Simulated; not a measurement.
# NCu2, PBE with spin-orbit coupling: a self-consistent calculation at fixed positions

Program: an electronic-structure code (development build), plane waves with its own PAW datasets. The cell is a known structure type with other elements put in, at an estimated volume. It was generated, and needn't be a real material.

## Input

Lengths are in Å, energies in eV and positions fractional. Keys for the starting density, mixing and convergence are left out.

```yaml
crystal:
  lattice:
    - [1.84424099, 3.1943184, 0.0]
    - [-1.84424099, 3.1943184, 0.0]
    - [0.0, 0.0, 3.24195977]
  atoms:
    - { symbol: "N", position: [0.0, 0.0, 0.0] }
    - { symbol: Cu, position: [0.3333, 0.3334, 0.5], spin: 1, spin_axis: [0.5, 0.86603, 0.0] }
    - { symbol: Cu, position: [0.6666, 0.6667, 0.5], spin: 1, spin_axis: [0.5, 0.86603, 0.0] }
kpoints:
  mp_grid: { grid: [6, 6, 6], shift: [0.0, 0.0, 0.5] }
magnetization:
  noncollinear: true
  spin_orbit: true
scf:
  occupations: { method: fermi_dirac }
hamiltonian:
  pseudopotentials: { kind: paw_fr }
  xc: pbe
basis:
  ecutwfc: 420
```

## Result

- Free energy: -13629.3515 eV per cell, -4543.1172 eV per atom (its zero depends on the PAW datasets)
- Energy extrapolated to zero smearing: -13629.3199 eV per cell
- Valence electrons: 43
- k-points at the start of the run: 120
- Spin: spinor wavefunctions
- Total spin moment of the cell: about (0.4, 0.7, 0.0) μB

Electrons near each atom are the smooth valence density's integral over a sphere (radii in Å: N 1.02, Cu 1.40). The spheres may overlap, only waves up to 11 Å⁻¹ are summed, and the values aren't ionic charges. The spin moments are the program's own, under a smooth weight round each atom that overlaps its neighbours', so an atom can show some of a neighbour's spin and they needn't add up to the total.

| Atom | Electrons | Spin moment (x, y, z), μB |
|---|---|---|
| N 1 | 4.27 | 0.29, 0.50, 0.00 |
| Cu 2 | 18.85 | 0.05, 0.08, 0.00 |
| Cu 3 | 18.85 | 0.05, 0.08, 0.00 |

Long-wave Fourier components of the smooth valence density, as its integral over the cell times exp(-iG·r), in electrons:

| h k l | d, Å | Re | Im |
|---|---|---|---|
| 0 0 1 | 3.242 | -26.5 | 0.00 |
| 0 1 0 | 3.194 | -11.5 | 0.00 |
| 1 0 0 | 3.194 | -11.5 | 0.00 |
| 1 1 0 | 3.194 | -11.5 | 0.00 |
| 0 1 1 | 2.275 | 14.9 | 0.00 |
| 0 1 -1 | 2.275 | 14.9 | 0.00 |
| 1 0 1 | 2.275 | 14.9 | 0.00 |
| 1 0 -1 | 2.275 | 14.9 | 0.00 |
| 1 1 1 | 2.275 | 14.9 | 0.00 |
| 1 1 -1 | 2.275 | 14.9 | 0.00 |
| 1 -1 0 | 1.844 | 22.9 | 0.01 |
| 1 2 0 | 1.844 | 22.9 | -0.01 |
| 2 1 0 | 1.844 | 22.9 | 0.01 |
| 0 0 2 | 1.621 | 20.1 | 0.00 |

This state isn't known to be the ground state.
